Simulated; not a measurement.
# Sr2Mg2F8, LDA: a self-consistent calculation at fixed positions

Program: an electronic-structure code (development build), plane waves with its own PAW datasets. The cell is strained, with displaced atoms. It was generated, and needn't be a real material.

## Input

Lengths are in Å, energies in eV and positions fractional. Keys for the starting density, mixing and convergence are left out.

```yaml
crystal:
  lattice:
    - [3.776652, -0.058855, -0.012757]
    - [1.996618, -7.154897, 0.110887]
    - [0.018268, 0.091267, -5.360821]
  atoms:
    - { symbol: Sr, position: [0.295055, 0.348594, 0.965106] }
    - { symbol: Sr, position: [0.707476, 0.681688, 0.484126] }
    - { symbol: Mg, position: [0.910938, 0.176308, 0.401756] }
    - { symbol: Mg, position: [0.079059, 0.841713, 0.915929] }
    - { symbol: F, position: [0.898867, 0.330866, 0.710442] }
    - { symbol: F, position: [0.176044, 0.637619, 0.195413] }
    - { symbol: F, position: [0.087805, 0.917377, 0.578371] }
    - { symbol: F, position: [0.002473, 0.065125, 0.096027] }
    - { symbol: F, position: [0.763715, 0.378976, 0.182542] }
    - { symbol: F, position: [0.229745, 0.621606, 0.765544] }
    - { symbol: F, position: [0.324595, 0.19308, 0.345578] }
    - { symbol: F, position: [0.625546, 0.825784, 0.886956] }
kpoints:
  mp_grid: { grid: [5, 3, 4], shift: [0.5, 0.5, 0.5] }
magnetization:
  spin_polarized: false
scf:
  occupations: { method: fermi_dirac }
  lower_state_search: "off"
hamiltonian:
  pseudopotentials: { kind: paw }
  xc: lda
basis:
  ecutwfc: 420
```

## Result

- Free energy: -17061.5696 eV per cell, -1421.7975 eV per atom (its zero depends on the PAW datasets)
- Energy extrapolated to zero smearing: -17061.5696 eV per cell
- Valence electrons: 96
- k-points at the start of the run: 30
- Spin: not polarised

Electrons near each atom are the smooth valence density's integral over a sphere (radii in Å: Sr 1.40, Mg 1.40, F 0.96). The spheres may overlap, only waves up to 11 Å⁻¹ are summed, and the values aren't ionic charges.

| Atom | Electrons |
|---|---|
| Sr 1 | 8.46 |
| Sr 2 | 8.13 |
| Mg 3 | 11.30 |
| Mg 4 | 11.26 |
| F 5 | 6.77 |
| F 6 | 6.74 |
| F 7 | 6.74 |
| F 8 | 6.80 |
| F 9 | 6.81 |
| F 10 | 6.82 |
| F 11 | 6.84 |
| F 12 | 6.79 |

Long-wave Fourier components of the smooth valence density, as its integral over the cell times exp(-iG·r), in electrons:

| h k l | d, Å | Re | Im |
|---|---|---|---|
| 0 1 0 | 7.120 | 0.72 | -0.17 |
| 0 0 1 | 5.359 | 5.25 | -0.83 |
| 0 1 -1 | 4.352 | 13.7 | 5.53 |
| 0 1 1 | 4.214 | -18.0 | 4.55 |
| 1 1 0 | 3.678 | 15.6 | -3.61 |
| 1 0 0 | 3.622 | 23.1 | -5.81 |
| 0 2 0 | 3.560 | -17.6 | 2.88 |
| 1 1 -1 | 3.034 | 4.76 | 12.1 |
| 1 1 1 | 3.030 | -0.96 | 10.0 |
| 1 0 1 | 3.023 | 1.95 | -7.03 |
| 0 2 -1 | 3.012 | 21.4 | 15.4 |
| 1 2 0 | 3.000 | -6.24 | -3.17 |
| 1 0 -1 | 2.979 | -3.37 | -7.59 |
| 0 2 1 | 2.920 | -13.7 | 14.0 |

This state isn't known to be the ground state.
